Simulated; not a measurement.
# HoGe6Ca6, r2SCAN +U: a self-consistent calculation at fixed positions

Program: an electronic-structure code (development build), plane waves with its own PAW datasets. The cell is a known structure type with other elements put in, at an estimated volume. It was generated, and needn't be a real material.

## Input

Lengths are in Å, energies in eV and positions fractional. Keys for the starting density, mixing and convergence are left out.

```yaml
crystal:
  lattice:
    - [2.899901, 5.022771, 0.0]
    - [-2.899901, 5.022771, 0.0]
    - [0.0, 0.0, 9.306267]
  symmetry: { detect: false, time_reversal: true }
  atoms:
    - { symbol: Ho, position: [0.0, 0.0, 0.0] }
    - { symbol: Ge, position: [0.3333, 0.3334, 0.5] }
    - { symbol: Ge, position: [0.6666, 0.6667, 0.5] }
    - { symbol: Ge, position: [0.3333, 0.3334, 0.0] }
    - { symbol: Ge, position: [0.6666, 0.6667, 0.0] }
    - { symbol: Ge, position: [0.0, 0.0, 0.346] }
    - { symbol: Ge, position: [0.0, 0.0, 0.654] }
    - { symbol: Ca, position: [0.5, 0.5, 0.259] }
    - { symbol: Ca, position: [0.5, 0.0, 0.259] }
    - { symbol: Ca, position: [0.0, 0.5, 0.259] }
    - { symbol: Ca, position: [0.0, 0.5, 0.741] }
    - { symbol: Ca, position: [0.5, 0.0, 0.741] }
    - { symbol: Ca, position: [0.5, 0.5, 0.741] }
kpoints:
  mp_grid: { grid: [4, 4, 2], shift: [0.0, 0.0, 0.0] }
magnetization:
  spin_polarized: false
scf:
  occupations: { method: fermi_dirac }
hamiltonian:
  pseudopotentials: { kind: paw }
  xc: r2scan
  hubbard:
    projectors: all-electron-ortho-atomic
    sites: [{ species: Ho, l: f, u: 8.03, j: 0.89 }]
basis:
  ecutwfc: 500
```

## Result

- Free energy: -48072.6773 eV per cell, -3697.8983 eV per atom (its zero depends on the PAW datasets)
- Energy extrapolated to zero smearing: -48072.5313 eV per cell
- Valence electrons: 165
- k-points at the start of the run: 20
- Spin: not polarised

Electrons near each atom are the smooth valence density's integral over a sphere (radii in Å: Ho 1.40, Ge 1.40, Ca 1.40). The spheres may overlap, only waves up to 11 Å⁻¹ are summed, and the values aren't ionic charges.

| Atom | Electrons |
|---|---|
| Ho 1 | 18.68 |
| Ge 2 | 12.99 |
| Ge 3 | 12.99 |
| Ge 4 | 12.96 |
| Ge 5 | 12.96 |
| Ge 6 | 12.89 |
| Ge 7 | 12.89 |
| Ca 8 | 8.77 |
| Ca 9 | 8.77 |
| Ca 10 | 8.77 |
| Ca 11 | 8.77 |
| Ca 12 | 8.77 |
| Ca 13 | 8.77 |

Eigenvalues of the Hubbard occupation matrices (for one spin):

- Ho 1 4f: 0.00 0.14 1.00 1.00 1.00 1.00 1.00

Long-wave Fourier components of the smooth valence density, as its integral over the cell times exp(-iG·r), in electrons:

| h k l | d, Å | Re | Im |
|---|---|---|---|
| 0 0 1 | 9.306 | 1.43 | 0.00 |
| 0 1 0 | 5.023 | 1.70 | 0.01 |
| 1 0 0 | 5.023 | 1.70 | -0.01 |
| 1 1 0 | 5.023 | 1.71 | 0.00 |
| 0 0 2 | 4.653 | 10.9 | 0.00 |
| 0 1 1 | 4.420 | 4.10 | 0.00 |
| 0 1 -1 | 4.420 | 4.10 | 0.00 |
| 1 0 1 | 4.420 | 4.10 | 0.00 |
| 1 0 -1 | 4.420 | 4.10 | 0.00 |
| 1 1 1 | 4.420 | 4.10 | 0.00 |
| 1 1 -1 | 4.420 | 4.10 | 0.00 |
| 0 1 2 | 3.413 | -1.47 | 0.01 |
| 0 1 -2 | 3.413 | -1.47 | 0.01 |
| 1 0 2 | 3.413 | -1.47 | -0.01 |

This state isn't known to be the ground state.
